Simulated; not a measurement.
# Rh4Lu2, r2SCAN: a self-consistent calculation at fixed positions

Program: an electronic-structure code (development build), plane waves with its own PAW datasets. The cell is a known structure type with other elements put in, at an estimated volume. It was generated, and needn't be a real material.

## Input

Lengths are in Å, energies in eV and positions fractional. Keys for the starting density, mixing and convergence are left out.

```yaml
crystal:
  lattice:
    - [0.0, 3.690961, 3.690961]
    - [3.690961, 0.0, 3.690961]
    - [3.690961, 3.690961, 0.0]
  atoms:
    - { symbol: Rh, position: [0.625, 0.625, 0.625] }
    - { symbol: Rh, position: [0.125, 0.625, 0.625] }
    - { symbol: Rh, position: [0.625, 0.625, 0.125] }
    - { symbol: Rh, position: [0.625, 0.125, 0.625] }
    - { symbol: Lu, position: [0.0, 0.0, 0.0] }
    - { symbol: Lu, position: [0.25, 0.25, 0.25] }
kpoints:
  mp_grid: { grid: [4, 4, 4], shift: [0.0, 0.0, 0.0] }
magnetization:
  spin_polarized: false
scf:
  occupations: { method: fermi_dirac, width: 0.1246 }
  lower_state_search: "off"
hamiltonian:
  pseudopotentials: { kind: paw }
  xc: r2scan
basis:
  ecutwfc: 500
```

## Result

- Free energy: -55153.2206 eV per cell, -9192.2034 eV per atom (its zero depends on the PAW datasets)
- Energy extrapolated to zero smearing: -55153.1047 eV per cell
- Valence electrons: 118
- k-points at the start of the run: 8
- Spin: not polarised

Electrons near each atom are the smooth valence density's integral over a sphere (radii in Å: Rh 1.40, Lu 1.40). The spheres may overlap, only waves up to 11 Å⁻¹ are summed, and the values aren't ionic charges.

| Atom | Electrons |
|---|---|
| Rh 1 | 16.52 |
| Rh 2 | 16.52 |
| Rh 3 | 16.52 |
| Rh 4 | 16.52 |
| Lu 5 | 22.94 |
| Lu 6 | 22.94 |

Long-wave Fourier components of the smooth valence density, as the integral over the cell of the density times exp(-iG·r), in electrons:

| h k l | d, Å | Re | Im |
|---|---|---|---|
| 1 1 1 | 4.262 | 1.30 | 1.30 |
| 0 0 1 | 4.262 | 1.30 | -1.30 |
| 0 1 0 | 4.262 | 1.30 | -1.30 |
| 1 0 0 | 4.262 | 1.30 | -1.30 |
| 0 1 -1 | 2.610 | 31.3 | 0.00 |
| 1 0 -1 | 2.610 | 31.3 | 0.00 |
| 1 1 2 | 2.610 | 31.3 | 0.00 |
| 1 2 1 | 2.610 | 31.3 | 0.00 |
| 1 -1 0 | 2.610 | 31.3 | 0.00 |
| 2 1 1 | 2.610 | 31.3 | 0.00 |
| 0 1 2 | 2.226 | 24.9 | 24.9 |
| 0 2 1 | 2.226 | 24.9 | 24.9 |
| 1 0 2 | 2.226 | 24.9 | 24.9 |
| 1 2 2 | 2.226 | 24.9 | -24.9 |

This state isn't known to be the ground state.
